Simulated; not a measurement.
# Pr2Te7K2, a composed functional: a self-consistent calculation at fixed positions

Program: an electronic-structure code (development build), plane waves with its own PAW datasets. The cell is a crystal's, with a point defect. It was generated, and needn't be a real material.

## Input

Lengths are in Å, energies in eV and positions fractional. Keys for the starting density, mixing and convergence are left out.

```yaml
crystal:
  lattice:
    - [6.688572, 0.007128, -0.028648]
    - [0.007128, 6.685784, 0.001188]
    - [-0.03621, 0.001502, 8.363036]
  atoms:
    - { symbol: Pr, position: [0.256218, 0.245505, 0.497319] }
    - { symbol: Pr, position: [0.753818, 0.743639, 0.500964] }
    - { symbol: Te, position: [0.606349, 0.104732, 0.27648] }
    - { symbol: Te, position: [0.390463, 0.603094, 0.284838] }
    - { symbol: Te, position: [0.894586, 0.387527, 0.283989] }
    - { symbol: Te, position: [0.610454, 0.401082, 0.715859] }
    - { symbol: Te, position: [0.393036, 0.902416, 0.714337] }
    - { symbol: Te, position: [0.890004, 0.10405, 0.715249] }
    - { symbol: Te, position: [0.108725, 0.605273, 0.720755] }
    - { symbol: K, position: [0.245988, 0.24437, 0.994145] }
    - { symbol: K, position: [0.754263, 0.759158, 0.002543] }
kpoints:
  mp_grid: { grid: [3, 3, 2], shift: [0.5, 0.5, 0.5] }
magnetization:
  spin_polarized: false
scf:
  occupations: { method: fermi_dirac, width: 0.1385 }
  lower_state_search: "off"
hamiltonian:
  pseudopotentials: { kind: paw }
  xc:
    exchange: { pbe: { weight: 1.0, kappa: 0.818, mu: 0.114 } }
    correlation: lyp
basis:
  ecutwfc: 420
```

## Result

- Free energy: -64808.1451 eV per cell, -5891.6496 eV per atom (its zero depends on the PAW datasets)
- Energy extrapolated to zero smearing: -64807.4012 eV per cell
- Valence electrons: 156
- k-points at the start of the run: 9
- Spin: not polarised

Electrons near each atom are the smooth valence density's integral over a sphere (radii in Å: Pr 1.40, Te 1.40, K 1.40). The spheres may overlap, only waves up to 11 Å⁻¹ are summed, and the values aren't ionic charges.

| Atom | Electrons |
|---|---|
| Pr 1 | 10.45 |
| Pr 2 | 10.45 |
| Te 3 | 14.20 |
| Te 4 | 14.15 |
| Te 5 | 14.20 |
| Te 6 | 14.20 |
| Te 7 | 14.20 |
| Te 8 | 14.20 |
| Te 9 | 14.18 |
| K 10 | 7.85 |
| K 11 | 7.85 |

Long-wave Fourier components of the smooth valence density, as its integral over the cell times exp(-iG·r), in electrons:

| h k l | d, Å | Re | Im |
|---|---|---|---|
| 0 0 1 | 8.363 | -27.7 | 14.3 |
| 1 0 0 | 6.688 | -10.9 | 8.77 |
| 0 1 0 | 6.686 | -10.3 | -9.29 |
| 1 0 -1 | 5.245 | -4.99 | -11.7 |
| 0 1 1 | 5.223 | -5.35 | 11.5 |
| 0 1 -1 | 5.221 | 11.3 | -8.30 |
| 1 0 1 | 5.202 | 10.2 | 8.59 |
| 1 1 0 | 4.734 | -5.53 | 0.26 |
| 1 -1 0 | 4.723 | -10.3 | 11.8 |
| 0 0 2 | 4.181 | -47.1 | -5.12 |
| 1 1 -1 | 4.130 | -2.68 | -9.45 |
| 1 -1 -1 | 4.124 | -8.22 | -4.56 |
| 1 1 1 | 4.109 | -1.45 | 11.7 |
| 1 -1 1 | 4.102 | 16.5 | 1.64 |

This state isn't known to be the ground state.
